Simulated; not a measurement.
# OBa, PBE: a self-consistent calculation at fixed positions

Program: an electronic-structure code (development build), plane waves with its own PAW datasets. The system is an isolated atom, molecule or cluster in a periodic box.

## Input

Lengths are in Å, energies in eV and positions fractional. Keys for the starting density, mixing and convergence are left out.

```yaml
crystal:
  lattice:
    - [12.093725, 0.0, 0.0]
    - [0.0, 13.72849, 0.0]
    - [0.0, 0.0, 9.101111]
  atoms:
    - { symbol: O, position: [0.658734, 0.106355, 0.372438] }
    - { symbol: Ba, position: [0.773296, 0.256027, 0.445854] }
kpoints:
  mp_grid: { grid: [1, 1, 1], shift: [0.0, 0.0, 0.0] }
magnetization:
  spin_polarized: false
scf:
  occupations: { method: fermi_dirac }
  lower_state_search: "off"
hamiltonian:
  pseudopotentials: { kind: paw }
  xc: pbe
basis:
  ecutwfc: 420
```

## Result

- Free energy: -6513.9566 eV per cell, -3256.9783 eV per atom (its zero depends on the PAW datasets)
- Energy extrapolated to zero smearing: -6513.9056 eV per cell
- Valence electrons: 16
- k-points at the start of the run: 1
- Spin: not polarised

Electrons near each atom are the smooth valence density's integral over a sphere (radii in Å: O 0.95, Ba 1.40). The spheres may overlap, only waves up to 11 Å⁻¹ are summed, and the values aren't ionic charges.

| Atom | Electrons |
|---|---|
| O 1 | 5.33 |
| Ba 2 | 7.36 |

Long-wave Fourier components of the smooth valence density, as its integral over the cell times exp(-iG·r), in electrons:

| h k l | d, Å | Re | Im |
|---|---|---|---|
| 0 1 0 | 13.729 | 4.89 | -12.8 |
| 1 0 0 | 12.094 | -2.33 | 14.0 |
| 0 0 1 | 9.101 | -12.2 | -7.38 |
| 1 1 0 | 9.075 | 8.48 | 4.98 |
| 1 -1 0 | 9.075 | -14.3 | 2.97 |
| 0 1 1 | 7.586 | -8.56 | 6.52 |
| 0 1 -1 | 7.586 | 2.27 | 13.6 |
| 1 0 1 | 7.272 | 7.63 | -8.73 |
| 1 0 -1 | 7.272 | -5.05 | -12.9 |
| 0 2 0 | 6.864 | -5.92 | -5.49 |
| 1 1 1 | 6.426 | -3.04 | -5.80 |
| 1 1 -1 | 6.426 | -11.1 | -0.14 |
| 1 -1 1 | 6.426 | 12.7 | 4.49 |
| 1 -1 -1 | 6.426 | 9.26 | -8.74 |

This state isn't known to be the ground state.
